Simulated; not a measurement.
# Ca4S8, r2SCAN: a self-consistent calculation at fixed positions

Program: an electronic-structure code (development build), plane waves with its own PAW datasets. The cell is a known structure type with other elements put in, then strained and with its atoms displaced. It was generated, and needn't be a real material.

## Input

Lengths are in Å, energies in eV and positions fractional. Keys for the starting density, mixing and convergence are left out.

```yaml
crystal:
  lattice:
    - [6.877906, -0.101207, -0.000645]
    - [-0.101207, 7.061026, -0.07797]
    - [-0.000645, -0.07797, 6.75207]
  atoms:
    - { symbol: Ca, position: [0.255997, 0.23705, 0.257741] }
    - { symbol: Ca, position: [0.73662, 0.758183, 0.248961] }
    - { symbol: Ca, position: [0.224898, 0.76401, 0.770748] }
    - { symbol: Ca, position: [0.771044, 0.273936, 0.762093] }
    - { symbol: S, position: [0.88733, 0.891759, 0.901435] }
    - { symbol: S, position: [0.098959, 0.091176, 0.89924] }
    - { symbol: S, position: [0.897379, 0.098115, 0.098055] }
    - { symbol: S, position: [0.09869, 0.908169, 0.096537] }
    - { symbol: S, position: [0.600397, 0.596654, 0.577392] }
    - { symbol: S, position: [0.406375, 0.405613, 0.598482] }
    - { symbol: S, position: [0.573936, 0.382431, 0.406843] }
    - { symbol: S, position: [0.401978, 0.610378, 0.416062] }
kpoints:
  mp_grid: { grid: [3, 3, 3], shift: [0.5, 0.0, 0.0] }
magnetization:
  spin_polarized: false
scf:
  occupations: { method: fermi_dirac, width: 0.0184 }
  lower_state_search: "off"
hamiltonian:
  pseudopotentials: { kind: paw }
  xc: r2scan
basis:
  ecutwfc: 500
```

## Result

- Free energy: -14509.7195 eV per cell, -1209.1433 eV per atom (its zero depends on the PAW datasets)
- Energy extrapolated to zero smearing: -14509.7161 eV per cell
- Valence electrons: 88
- k-points at the start of the run: 14
- Spin: not polarised

Electrons near each atom are the smooth valence density's integral over a sphere (radii in Å: Ca 1.40, S 1.32). The spheres may overlap, only waves up to 11 Å⁻¹ are summed, and the values aren't ionic charges.

| Atom | Electrons |
|---|---|
| Ca 1 | 8.56 |
| Ca 2 | 8.52 |
| Ca 3 | 8.57 |
| Ca 4 | 8.45 |
| S 5 | 6.41 |
| S 6 | 6.58 |
| S 7 | 6.50 |
| S 8 | 6.61 |
| S 9 | 7.00 |
| S 10 | 6.95 |
| S 11 | 6.86 |
| S 12 | 6.76 |

Long-wave Fourier components of the smooth valence density, as its integral over the cell times exp(-iG·r), in electrons:

| h k l | d, Å | Re | Im |
|---|---|---|---|
| 0 1 0 | 7.057 | 1.34 | 0.27 |
| 1 0 0 | 6.876 | 0.56 | -0.06 |
| 0 0 1 | 6.751 | 0.70 | -0.02 |
| 1 -1 0 | 4.998 | 23.4 | -1.89 |
| 0 1 -1 | 4.934 | 23.7 | 2.65 |
| 1 1 0 | 4.855 | 22.2 | -1.24 |
| 0 1 1 | 4.824 | 22.8 | -0.85 |
| 1 0 -1 | 4.819 | 24.0 | -2.69 |
| 1 0 1 | 4.816 | 23.7 | 3.84 |
| 1 -1 1 | 4.047 | 0.15 | -21.6 |
| 1 -1 -1 | 3.987 | -3.91 | 20.7 |
| 1 1 -1 | 3.972 | 0.11 | -21.3 |
| 1 1 1 | 3.912 | 1.70 | 20.7 |
| 0 2 0 | 3.529 | -17.8 | 2.74 |

This state isn't known to be the ground state.
